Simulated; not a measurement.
# Bi2Na6, a composed functional: a self-consistent calculation at fixed positions

Program: an electronic-structure code (development build), plane waves with its own PAW datasets. The cell is strained, with displaced atoms. It was generated, and needn't be a real material.

## Input

Lengths are in Å, energies in eV and positions fractional. Keys for the starting density, mixing and convergence are left out.

```yaml
crystal:
  lattice:
    - [5.638391, 0.034631, -0.025095]
    - [-2.789204, 4.813032, 0.003789]
    - [-0.044474, -0.017922, 9.895729]
  atoms:
    - { symbol: Bi, position: [0.380613, 0.680624, 0.21311] }
    - { symbol: Bi, position: [0.700286, 0.275884, 0.756906] }
    - { symbol: Na, position: [0.021761, 0.057941, 0.249519] }
    - { symbol: Na, position: [0.001519, 0.014332, 0.747079] }
    - { symbol: Na, position: [0.342695, 0.672258, 0.58836] }
    - { symbol: Na, position: [0.595438, 0.374906, 0.103733] }
    - { symbol: Na, position: [0.428397, 0.705858, 0.925795] }
    - { symbol: Na, position: [0.655693, 0.267671, 0.41862] }
kpoints:
  mp_grid: { grid: [4, 4, 2], shift: [0.0, 0.0, 0.0] }
magnetization:
  spin_polarized: false
scf:
  occupations: { method: fermi_dirac, width: 0.038 }
  lower_state_search: "off"
hamiltonian:
  pseudopotentials: { kind: paw }
  xc: { exchange: { rpw86: 0.16, b88: 0.84 }, correlation: vwn5 }
basis:
  ecutwfc: 420
```

## Result

- Free energy: -34103.9310 eV per cell, -4262.9914 eV per atom (its zero depends on the PAW datasets)
- Energy extrapolated to zero smearing: -34103.9280 eV per cell
- Valence electrons: 84
- k-points at the start of the run: 20
- Spin: not polarised

Electrons near each atom are the smooth valence density's integral over a sphere (radii in Å: Bi 1.40, Na 1.40). The spheres may overlap, only waves up to 11 Å⁻¹ are summed, and the values aren't ionic charges.

| Atom | Electrons |
|---|---|
| Bi 1 | 13.01 |
| Bi 2 | 12.97 |
| Na 3 | 8.26 |
| Na 4 | 8.31 |
| Na 5 | 8.20 |
| Na 6 | 8.31 |
| Na 7 | 8.29 |
| Na 8 | 8.21 |

Long-wave Fourier components of the smooth valence density, as its integral over the cell times exp(-iG·r), in electrons:

| h k l | d, Å | Re | Im |
|---|---|---|---|
| 0 0 1 | 9.895 | 3.47 | -0.65 |
| 0 0 2 | 4.948 | -23.8 | -6.22 |
| 1 0 0 | 4.896 | -18.8 | 3.03 |
| 1 -1 0 | 4.843 | -8.36 | 10.0 |
| 0 1 0 | 4.830 | -4.02 | -3.25 |
| 1 0 -1 | 4.405 | 2.52 | -6.10 |
| 1 0 1 | 4.371 | -14.2 | 4.20 |
| 1 -1 -1 | 4.360 | 4.02 | 8.42 |
| 0 1 -1 | 4.347 | -8.52 | 0.86 |
| 1 -1 1 | 4.340 | 9.33 | -5.26 |
| 0 1 1 | 4.335 | 1.35 | 8.99 |
| 1 0 -2 | 3.497 | -6.71 | -5.50 |
| 1 -1 -2 | 3.471 | -9.38 | 0.40 |
| 1 0 2 | 3.463 | -21.7 | 0.68 |

This state isn't known to be the ground state.
